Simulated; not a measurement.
# Sb4YClBi2, PBE: a self-consistent calculation at fixed positions

Program: an electronic-structure code (development build), plane waves with its own PAW datasets. The cell is a known structure type with other elements put in, then strained and with its atoms displaced. It was generated, and needn't be a real material.

## Input

Lengths are in Å, energies in eV and positions fractional. Keys for the starting density, mixing and convergence are left out.

```yaml
crystal:
  lattice:
    - [4.490269, -0.018295, 0.029982]
    - [-0.018295, 4.48793, 0.046772]
    - [0.069205, 0.10796, 10.373745]
  atoms:
    - { symbol: Sb, position: [0.495101, 0.035709, 0.863781] }
    - { symbol: Sb, position: [0.999902, 0.464747, 0.847002] }
    - { symbol: Sb, position: [0.493645, 0.990418, 0.160677] }
    - { symbol: Sb, position: [0.971975, 0.497545, 0.167562] }
    - { symbol: "Y", position: [0.98282, 0.984872, 0.003642] }
    - { symbol: Cl, position: [0.975473, 0.021818, 0.493127] }
    - { symbol: Bi, position: [0.493599, 0.553514, 0.717228] }
    - { symbol: Bi, position: [0.484528, 0.504435, 0.27615] }
kpoints:
  mp_grid: { grid: [4, 4, 2], shift: [0.5, 0.0, 0.5] }
magnetization:
  spin_polarized: false
scf:
  occupations: { method: fermi_dirac }
  lower_state_search: "off"
hamiltonian:
  pseudopotentials: { kind: paw }
  xc: pbe
basis:
  ecutwfc: 420
```

## Result

- Free energy: -55649.1649 eV per cell, -6956.1456 eV per atom (its zero depends on the PAW datasets)
- Energy extrapolated to zero smearing: -55649.0668 eV per cell
- Valence electrons: 108
- k-points at the start of the run: 16
- Spin: not polarised

Electrons near each atom are the smooth valence density's integral over a sphere (radii in Å: Sb 1.40, Y 1.40, Cl 1.28, Bi 1.40). The spheres may overlap, only waves up to 11 Å⁻¹ are summed, and the values aren't ionic charges.

| Atom | Electrons |
|---|---|
| Sb 1 | 13.56 |
| Sb 2 | 13.55 |
| Sb 3 | 13.65 |
| Sb 4 | 13.65 |
| Y 5 | 9.66 |
| Cl 6 | 6.11 |
| Bi 7 | 13.10 |
| Bi 8 | 13.38 |

Long-wave Fourier components of the smooth valence density, as its integral over the cell times exp(-iG·r), in electrons:

| h k l | d, Å | Re | Im |
|---|---|---|---|
| 0 0 1 | 10.371 | 30.3 | -2.63 |
| 0 0 2 | 5.186 | -25.1 | 1.24 |
| 1 0 0 | 4.490 | -8.86 | 1.37 |
| 0 1 0 | 4.487 | -8.17 | -0.70 |
| 0 1 1 | 4.150 | 8.45 | -2.31 |
| 1 0 1 | 4.141 | 5.71 | 1.07 |
| 1 0 -1 | 4.100 | 3.63 | 0.49 |
| 0 1 -1 | 4.087 | 5.99 | -1.93 |
| 0 0 3 | 3.457 | -26.4 | 6.57 |
| 0 1 2 | 3.429 | 35.1 | -1.42 |
| 1 0 2 | 3.417 | 25.8 | 2.59 |
| 1 0 -2 | 3.372 | 22.4 | 0.99 |
| 0 1 -2 | 3.359 | 23.1 | -2.70 |
| 1 -1 0 | 3.187 | -11.2 | 3.72 |

This state isn't known to be the ground state.
